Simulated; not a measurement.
# O4Rb2Sm2, PBE with spin-orbit coupling: a self-consistent calculation at fixed positions

Program: an electronic-structure code (development build), plane waves with its own PAW datasets. The cell matches entry 1534330 of the Crystallography Open Database, at 0.978 times its volume per atom.

## Input

Lengths are in Å, energies in eV and positions fractional. Keys for the starting density, mixing and convergence are left out.

```yaml
crystal:
  lattice:
    - [0.0, 6.18028, 0.0]
    - [3.568188, 0.0, 0.0]
    - [0.0, -2.06009, 6.468069]
  atoms:
    - { symbol: O, position: [0.22, 0.0, 0.66] }
    - { symbol: O, position: [0.72, 0.5, 0.66] }
    - { symbol: O, position: [0.28, 0.5, 0.34] }
    - { symbol: O, position: [0.78, 0.0, 0.34] }
    - { symbol: Rb, position: [0.0, 0.0, 0.0] }
    - { symbol: Rb, position: [0.5, 0.5, 0.0] }
    - { symbol: Sm, position: [0.0, 0.5, 0.5], spin: 5, spin_axis: [0.0, -0.30348, 0.95284] }
    - { symbol: Sm, position: [0.5, 0.0, 0.5], spin: 5, spin_axis: [0.0, -0.30348, 0.95284] }
kpoints:
  mp_grid: { grid: [3, 5, 3], shift: [0.5, 0.5, 0.5] }
magnetization:
  noncollinear: true
  spin_orbit: true
scf:
  occupations: { method: fermi_dirac, width: 0.0877 }
hamiltonian:
  pseudopotentials: { kind: paw_fr }
  xc: pbe
basis:
  ecutwfc: 420
```

## Result

- Free energy: -25320.6811 eV per cell, -3165.0851 eV per atom (its zero depends on the PAW datasets)
- Energy extrapolated to zero smearing: -25320.5700 eV per cell
- Valence electrons: 74
- k-points at the start of the run: 15
- Spin: spinor wavefunctions
- Total spin moment of the cell: about (0.0, -0.5, 9.9) μB

Electrons near each atom are the smooth valence density's integral over a sphere (radii in Å: O 0.95, Rb 1.40, Sm 1.40). The spheres may overlap, only waves up to 11 Å⁻¹ are summed, and the values aren't ionic charges. The spin moments are the program's own, under a smooth weight round each atom that overlaps its neighbours', so an atom can show some of a neighbour's spin and they needn't add up to the total.

| Atom | Electrons | Spin moment (x, y, z), μB |
|---|---|---|
| O 1 | 5.66 | 0.00, 0.00, 0.05 |
| O 2 | 5.66 | 0.00, 0.00, 0.05 |
| O 3 | 5.66 | 0.00, 0.00, 0.05 |
| O 4 | 5.66 | 0.00, 0.00, 0.05 |
| Rb 5 | 7.50 | 0.00, 0.00, 0.00 |
| Rb 6 | 7.50 | 0.00, 0.00, 0.00 |
| Sm 7 | 13.92 | 0.00, -0.22, 4.77 |
| Sm 8 | 13.92 | 0.00, -0.22, 4.77 |

Long-wave Fourier components of the smooth valence density, as the integral over the cell of the density times exp(-iG·r), in electrons:

| h k l | d, Å | Re | Im |
|---|---|---|---|
| 0 0 1 | 6.468 | -25.1 | 0.00 |
| 0 0 2 | 3.234 | 19.4 | 0.00 |
| 1 1 0 | 3.052 | -5.63 | 0.00 |
| 1 -1 0 | 3.052 | -5.63 | 0.00 |
| 2 0 -1 | 3.052 | -5.63 | 0.00 |
| 1 1 -1 | 2.944 | 8.39 | 0.00 |
| 1 -1 -1 | 2.944 | 8.39 | 0.00 |
| 2 0 0 | 2.944 | 8.39 | 0.00 |
| 1 1 1 | 2.606 | 33.9 | 0.00 |
| 1 -1 1 | 2.606 | 33.9 | 0.00 |
| 2 0 -2 | 2.606 | 33.9 | 0.00 |
| 2 0 1 | 2.417 | 4.43 | 0.00 |
| 1 1 -2 | 2.417 | 4.43 | 0.00 |
| 1 -1 -2 | 2.417 | 4.43 | 0.00 |

This state isn't known to be the ground state. An open f shell has many self-consistent states, and a run often ends in a higher one.
